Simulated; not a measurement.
# Te2OsSc6, a composed functional: a self-consistent calculation at fixed positions

Program: an electronic-structure code (development build), plane waves with its own PAW datasets. The cell is strained, with displaced atoms. It was generated, and needn't be a real material.

## Input

Lengths are in Å, energies in eV and positions fractional. Keys for the starting density, mixing and convergence are left out.

```yaml
crystal:
  lattice:
    - [7.945763, 0.015096, 0.084808]
    - [-3.959808, 6.73257, 0.079546]
    - [0.042966, 0.07134, 3.983885]
  atoms:
    - { symbol: Te, position: [0.323431, 0.666189, 0.02302] }
    - { symbol: Te, position: [0.675952, 0.329876, 0.037476] }
    - { symbol: Os, position: [0.004183, 0.000459, 0.477903] }
    - { symbol: Sc, position: [0.608694, 0.022163, 0.485679] }
    - { symbol: Sc, position: [0.378698, 0.389691, 0.477138] }
    - { symbol: Sc, position: [0.998759, 0.604374, 0.51787] }
    - { symbol: Sc, position: [0.218772, 0.983405, 0.00519] }
    - { symbol: Sc, position: [0.768882, 0.758716, 0.964629] }
    - { symbol: Sc, position: [0.00271, 0.241947, 0.008527] }
kpoints:
  mp_grid: { grid: [3, 3, 5], shift: [0.5, 0.5, 0.0] }
magnetization:
  spin_polarized: false
scf:
  occupations: { method: fermi_dirac }
  lower_state_search: "off"
hamiltonian:
  pseudopotentials: { kind: paw }
  xc: { exchange: b88, correlation: none }
basis:
  ecutwfc: 420
```

## Result

- Free energy: -37851.7770 eV per cell, -4205.7530 eV per atom (its zero depends on the PAW datasets)
- Energy extrapolated to zero smearing: -37851.6101 eV per cell
- Valence electrons: 114
- k-points at the start of the run: 23
- Spin: not polarised

Electrons near each atom are the smooth valence density's integral over a sphere (radii in Å: Te 1.40, Os 1.40, Sc 1.40). The spheres may overlap, only waves up to 11 Å⁻¹ are summed, and the values aren't ionic charges.

| Atom | Electrons |
|---|---|
| Te 1 | 14.27 |
| Te 2 | 14.29 |
| Os 3 | 14.88 |
| Sc 4 | 9.46 |
| Sc 5 | 9.44 |
| Sc 6 | 9.48 |
| Sc 7 | 9.68 |
| Sc 8 | 9.60 |
| Sc 9 | 9.64 |

Long-wave Fourier components of the smooth valence density, as its integral over the cell times exp(-iG·r), in electrons:

| h k l | d, Å | Re | Im |
|---|---|---|---|
| 1 0 0 | 6.853 | 9.64 | -0.95 |
| 1 -1 0 | 6.834 | 3.48 | -1.06 |
| 0 1 0 | 6.737 | 5.56 | -0.82 |
| 0 0 1 | 3.981 | 11.1 | -5.93 |
| 2 -1 0 | 3.972 | 20.3 | -5.49 |
| 1 1 0 | 3.915 | 18.8 | 4.19 |
| 1 -2 0 | 3.904 | 15.0 | -0.32 |
| 1 0 1 | 3.499 | -8.16 | 2.35 |
| 0 1 1 | 3.483 | -12.8 | 1.66 |
| 1 -1 1 | 3.440 | -8.91 | 1.46 |
| 1 -1 -1 | 3.440 | -9.60 | -0.92 |
| 2 0 0 | 3.427 | 0.03 | -1.65 |
| 2 -2 0 | 3.417 | 7.28 | 0.00 |
| 1 0 -1 | 3.389 | -5.45 | -1.90 |

This state isn't known to be the ground state.
